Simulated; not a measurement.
# Ge, PBE: a self-consistent calculation at fixed positions

Program: an electronic-structure code (development build), plane waves with its own PAW datasets. The system is an isolated atom, molecule or cluster in a periodic box.

## Input

Lengths are in Å, energies in eV and positions fractional. Keys for the starting density, mixing and convergence are left out.

```yaml
crystal:
  lattice:
    - [7.574434, 0.0, 0.0]
    - [0.0, 6.658972, 0.0]
    - [0.0, 0.0, 5.783506]
  atoms:
    - { symbol: Ge, position: [0.786089, 0.101155, 0.128178] }
kpoints:
  mp_grid: { grid: [1, 1, 1], shift: [0.0, 0.0, 0.0] }
magnetization:
  spin_polarized: false
scf:
  occupations: { method: fermi_dirac }
  lower_state_search: "off"
hamiltonian:
  pseudopotentials: { kind: paw }
  xc: pbe
basis:
  ecutwfc: 420
```

## Result

- Free energy: -4290.7223 eV per cell, -4290.7223 eV per atom (its zero depends on the PAW datasets)
- Energy extrapolated to zero smearing: -4290.5379 eV per cell
- Valence electrons: 14
- k-points at the start of the run: 1
- Spin: not polarised

Electrons near each atom are the smooth valence density's integral over a sphere (radii in Å: Ge 1.40). The spheres may overlap, only waves up to 11 Å⁻¹ are summed, and the values aren't ionic charges.

| Atom | Electrons |
|---|---|
| Ge 1 | 12.33 |

Long-wave Fourier components of the smooth valence density, as its integral over the cell times exp(-iG·r), in electrons:

| h k l | d, Å | Re | Im |
|---|---|---|---|
| 1 0 0 | 7.574 | 2.89 | 12.5 |
| 0 1 0 | 6.659 | 10.2 | -7.51 |
| 0 0 1 | 5.784 | 8.59 | -8.93 |
| 1 1 0 | 5.001 | 8.95 | 7.67 |
| 1 -1 0 | 5.001 | -4.69 | 10.8 |
| 1 0 1 | 4.597 | 9.94 | 5.94 |
| 1 0 -1 | 4.597 | -6.34 | 9.70 |
| 0 1 1 | 4.367 | 1.48 | -11.3 |
| 0 1 -1 | 4.367 | 11.2 | 1.93 |
| 2 0 0 | 3.787 | -9.53 | 4.65 |
| 1 1 1 | 3.783 | 10.7 | -1.04 |
| 1 1 -1 | 3.783 | 0.61 | 10.7 |
| 1 -1 1 | 3.783 | 4.16 | 9.92 |
| 1 -1 -1 | 3.783 | -10.1 | 3.75 |

This state isn't known to be the ground state.
